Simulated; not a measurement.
# Ca2ITe, a composed functional: a self-consistent calculation at fixed positions

Program: an electronic-structure code (development build), plane waves with its own PAW datasets. The cell is a known structure type with other elements put in, then strained and with its atoms displaced. It was generated, and needn't be a real material.

## Input

Lengths are in Å, energies in eV and positions fractional. Keys for the starting density, mixing and convergence are left out.

```yaml
crystal:
  lattice:
    - [4.355329, -0.080202, 0.003337]
    - [-2.247122, 4.022853, -0.031567]
    - [-2.195091, 1.308436, 7.480529]
  atoms:
    - { symbol: Ca, position: [0.219349, 0.763182, 0.683958] }
    - { symbol: Ca, position: [0.752525, 0.241431, 0.303531] }
    - { symbol: I, position: [0.994873, 0.986818, 0.014192] }
    - { symbol: Te, position: [0.48393, 0.5072, 0.493291] }
kpoints:
  mp_grid: { grid: [5, 5, 3], shift: [0.0, 0.5, 0.0] }
magnetization:
  spin_polarized: false
scf:
  occupations: { method: fermi_dirac }
  lower_state_search: "off"
hamiltonian:
  pseudopotentials: { kind: paw }
  xc:
    exchange: { pbe: { weight: 1.0, kappa: 0.453, mu: 0.109 } }
    correlation: pbe
basis:
  ecutwfc: 420
```

## Result

- Free energy: -17852.3560 eV per cell, -4463.0890 eV per atom (its zero depends on the PAW datasets)
- Energy extrapolated to zero smearing: -17852.3235 eV per cell
- Valence electrons: 53
- k-points at the start of the run: 38
- Spin: not polarised

Electrons near each atom are the smooth valence density's integral over a sphere (radii in Å: Ca 1.40, I 1.40, Te 1.40). The spheres may overlap, only waves up to 11 Å⁻¹ are summed, and the values aren't ionic charges.

| Atom | Electrons |
|---|---|
| Ca 1 | 8.51 |
| Ca 2 | 8.53 |
| I 3 | 15.09 |
| Te 4 | 14.33 |

Long-wave Fourier components of the smooth valence density, as its integral over the cell times exp(-iG·r), in electrons:

| h k l | d, Å | Re | Im |
|---|---|---|---|
| 0 0 1 | 7.492 | -5.70 | -2.26 |
| 0 1 0 | 3.930 | 1.71 | 1.51 |
| 1 -1 -1 | 3.817 | 3.56 | -0.56 |
| 0 0 2 | 3.746 | 13.4 | -1.96 |
| 0 1 1 | 3.734 | 10.6 | -0.42 |
| 1 0 0 | 3.708 | 2.22 | -0.59 |
| 1 -1 0 | 3.676 | 9.98 | -0.31 |
| 1 0 -1 | 3.575 | 10.0 | 1.44 |
| 0 1 -1 | 3.272 | 31.5 | 0.38 |
| 1 -1 -2 | 3.179 | 30.1 | 2.19 |
| 1 0 1 | 3.118 | 30.1 | 2.09 |
| 0 1 2 | 2.958 | 7.68 | -0.85 |
| 1 -1 1 | 2.949 | 6.50 | -2.30 |
| 1 0 -2 | 2.894 | 7.06 | 1.95 |

This state isn't known to be the ground state.
